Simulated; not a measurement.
# N3KMn, LDA: a self-consistent calculation at fixed positions

Program: an electronic-structure code (development build), plane waves with its own PAW datasets. The cell is a known structure type with other elements put in, then strained and with its atoms displaced. It was generated, and needn't be a real material.

## Input

Lengths are in Å, energies in eV and positions fractional. Keys for the starting density, mixing and convergence are left out.

```yaml
crystal:
  lattice:
    - [4.16957, -0.03804, 0.005745]
    - [-0.03804, 4.174392, 0.018652]
    - [0.005745, 0.018652, 4.15381]
  atoms:
    - { symbol: "N", position: [0.504676, 0.999617, 0.008892] }
    - { symbol: "N", position: [0.004199, 0.504799, 0.976726] }
    - { symbol: "N", position: [0.017427, 0.007891, 0.494344] }
    - { symbol: K, position: [0.474103, 0.493307, 0.509665] }
    - { symbol: Mn, position: [0.992501, 0.99586, 0.01037] }
kpoints:
  mp_grid: { grid: [4, 4, 4], shift: [0.0, 0.0, 0.0] }
magnetization:
  spin_polarized: false
scf:
  occupations: { method: fermi_dirac, width: 0.031 }
  lower_state_search: "off"
hamiltonian:
  pseudopotentials: { kind: paw }
  xc: lda
basis:
  ecutwfc: 420
```

## Result

- Free energy: -6453.0005 eV per cell, -1290.6001 eV per atom (its zero depends on the PAW datasets)
- Energy extrapolated to zero smearing: -6452.9869 eV per cell
- Valence electrons: 39
- k-points at the start of the run: 36
- Spin: not polarised

Electrons near each atom are the smooth valence density's integral over a sphere (radii in Å: N 1.02, K 1.40, Mn 1.40). The spheres may overlap, only waves up to 11 Å⁻¹ are summed, and the values aren't ionic charges.

| Atom | Electrons |
|---|---|
| N 1 | 4.40 |
| N 2 | 4.40 |
| N 3 | 4.41 |
| K 4 | 7.88 |
| Mn 5 | 14.78 |

Long-wave Fourier components of the smooth valence density, as its integral over the cell times exp(-iG·r), in electrons:

| h k l | d, Å | Re | Im |
|---|---|---|---|
| 0 1 0 | 4.174 | 9.62 | -0.02 |
| 1 0 0 | 4.169 | 9.68 | -0.90 |
| 0 0 1 | 4.154 | 9.56 | -0.18 |
| 1 -1 0 | 2.977 | 11.9 | 0.72 |
| 0 1 1 | 2.958 | 11.9 | -1.00 |
| 1 0 1 | 2.947 | 11.8 | 1.22 |
| 1 0 -1 | 2.938 | 11.6 | 2.09 |
| 0 1 -1 | 2.931 | 11.8 | 2.48 |
| 1 1 0 | 2.923 | 11.6 | 1.52 |
| 1 -1 -1 | 2.425 | -2.92 | 0.64 |
| 1 -1 1 | 2.415 | -2.92 | -0.74 |
| 1 1 1 | 2.400 | -2.82 | -0.18 |
| 1 1 -1 | 2.381 | -2.69 | 1.18 |
| 0 2 0 | 2.087 | 17.1 | 0.34 |

This state isn't known to be the ground state.
